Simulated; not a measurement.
# MgZnAg2, PBE: a self-consistent calculation at fixed positions

Program: an electronic-structure code (development build), plane waves with its own PAW datasets. The cell is strained, with displaced atoms. It was generated, and needn't be a real material.

## Input

Lengths are in Å, energies in eV and positions fractional. Keys for the starting density, mixing and convergence are left out.

```yaml
crystal:
  lattice:
    - [0.001972, 3.247871, 3.240112]
    - [3.165849, 0.047706, 3.194378]
    - [3.194547, 3.230835, 0.019008]
  atoms:
    - { symbol: Mg, position: [0.963769, 0.009892, 0.017528] }
    - { symbol: Zn, position: [0.457891, 0.553061, 0.492076] }
    - { symbol: Ag, position: [0.269008, 0.226492, 0.290344] }
    - { symbol: Ag, position: [0.776261, 0.723595, 0.80377] }
kpoints:
  mp_grid: { grid: [5, 5, 5], shift: [0.0, 0.5, 0.0] }
magnetization:
  spin_polarized: false
scf:
  occupations: { method: fermi_dirac }
  lower_state_search: "off"
hamiltonian:
  pseudopotentials: { kind: paw }
  xc: pbe
basis:
  ecutwfc: 420
```

## Result

- Free energy: -20424.1012 eV per cell, -5106.0253 eV per atom (its zero depends on the PAW datasets)
- Energy extrapolated to zero smearing: -20424.0793 eV per cell
- Valence electrons: 60
- k-points at the start of the run: 63
- Spin: not polarised

Electrons near each atom are the smooth valence density's integral over a sphere (radii in Å: Mg 1.40, Zn 1.40, Ag 1.40). The spheres may overlap, only waves up to 11 Å⁻¹ are summed, and the values aren't ionic charges.

| Atom | Electrons |
|---|---|
| Mg 1 | 9.18 |
| Zn 2 | 11.36 |
| Ag 3 | 18.20 |
| Ag 4 | 18.22 |

Long-wave Fourier components of the smooth valence density, as its integral over the cell times exp(-iG·r), in electrons:

| h k l | d, Å | Re | Im |
|---|---|---|---|
| 1 1 1 | 3.722 | -3.17 | 1.07 |
| 1 0 0 | 3.719 | -0.83 | -0.78 |
| 0 0 1 | 3.693 | -0.47 | -1.67 |
| 0 1 0 | 3.649 | -1.35 | 2.52 |
| 1 0 1 | 3.215 | -8.32 | 14.8 |
| 1 1 0 | 3.207 | -10.5 | 0.22 |
| 0 1 1 | 3.179 | -10.5 | -0.06 |
| 2 1 1 | 2.294 | 30.7 | -4.62 |
| 1 1 2 | 2.272 | 29.4 | -10.7 |
| 1 0 -1 | 2.268 | 31.9 | 6.51 |
| 1 -1 0 | 2.250 | 30.0 | 0.00 |
| 1 2 1 | 2.248 | 31.7 | -4.83 |
| 0 1 -1 | 2.248 | 29.9 | 6.10 |
| 2 1 2 | 1.951 | 1.07 | -2.13 |

This state isn't known to be the ground state.
